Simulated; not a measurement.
# P, a composed functional: a self-consistent calculation at fixed positions

Program: an electronic-structure code (development build), plane waves with its own PAW datasets. The system is an isolated atom, molecule or cluster in a periodic box.

## Input

Lengths are in Å, energies in eV and positions fractional. Keys for the starting density, mixing and convergence are left out.

```yaml
crystal:
  lattice:
    - [7.12674, 0.0, 0.0]
    - [0.0, 7.12674, 0.0]
    - [0.0, 0.0, 7.12674]
  atoms:
    - { symbol: P, position: [0.5, 0.5, 0.5], spin: 2.0 }
kpoints:
  mp_grid: { grid: [1, 1, 1], shift: [0.0, 0.0, 0.0] }
magnetization:
  spin_polarized: true
scf:
  occupations: { method: fermi_dirac }
hamiltonian:
  pseudopotentials: { kind: paw }
  xc: { exchange: r2scan, correlation: pbe }
basis:
  ecutwfc: 500
total_charge: -1
```

## Result

- Free energy: -758.1373 eV per cell, -758.1373 eV per atom (its zero depends on the PAW datasets)
- Energy extrapolated to zero smearing: -758.1361 eV per cell
- Valence electrons: 6
- k-points at the start of the run: 1 (the crystal's symmetry wasn't imposed)
- Spin: collinear
- Total spin moment of the cell: about 2.0 μB

Electrons near each atom are the smooth valence density's integral over a sphere (radii in Å: P 1.39). The spheres may overlap, only waves up to 11 Å⁻¹ are summed, and the values aren't ionic charges. The spin moments are the program's own, from other spheres that don't overlap.

| Atom | Electrons | Spin moment, μB |
|---|---|---|
| P 1 | 3.99 | 1.99 |

Long-wave Fourier components of the smooth valence density, as its integral over the cell times exp(-iG·r), in electrons:

| h k l | d, Å | Re | Im |
|---|---|---|---|
| 0 0 1 | 7.127 | -4.69 | 0.00 |
| 0 1 0 | 7.127 | -4.69 | 0.00 |
| 1 0 0 | 7.127 | -4.69 | 0.00 |
| 0 1 1 | 5.039 | 3.88 | 0.00 |
| 0 1 -1 | 5.039 | 3.55 | 0.00 |
| 1 0 1 | 5.039 | 3.88 | 0.00 |
| 1 0 -1 | 5.039 | 3.55 | 0.00 |
| 1 1 0 | 5.039 | 3.55 | 0.00 |
| 1 -1 0 | 5.039 | 3.88 | 0.00 |
| 1 1 1 | 4.115 | -3.09 | 0.00 |
| 1 1 -1 | 4.115 | -2.62 | 0.00 |
| 1 -1 1 | 4.115 | -3.09 | 0.00 |
| 1 -1 -1 | 4.115 | -3.09 | 0.00 |
| 0 0 2 | 3.563 | 2.35 | 0.00 |

This state isn't known to be the ground state.
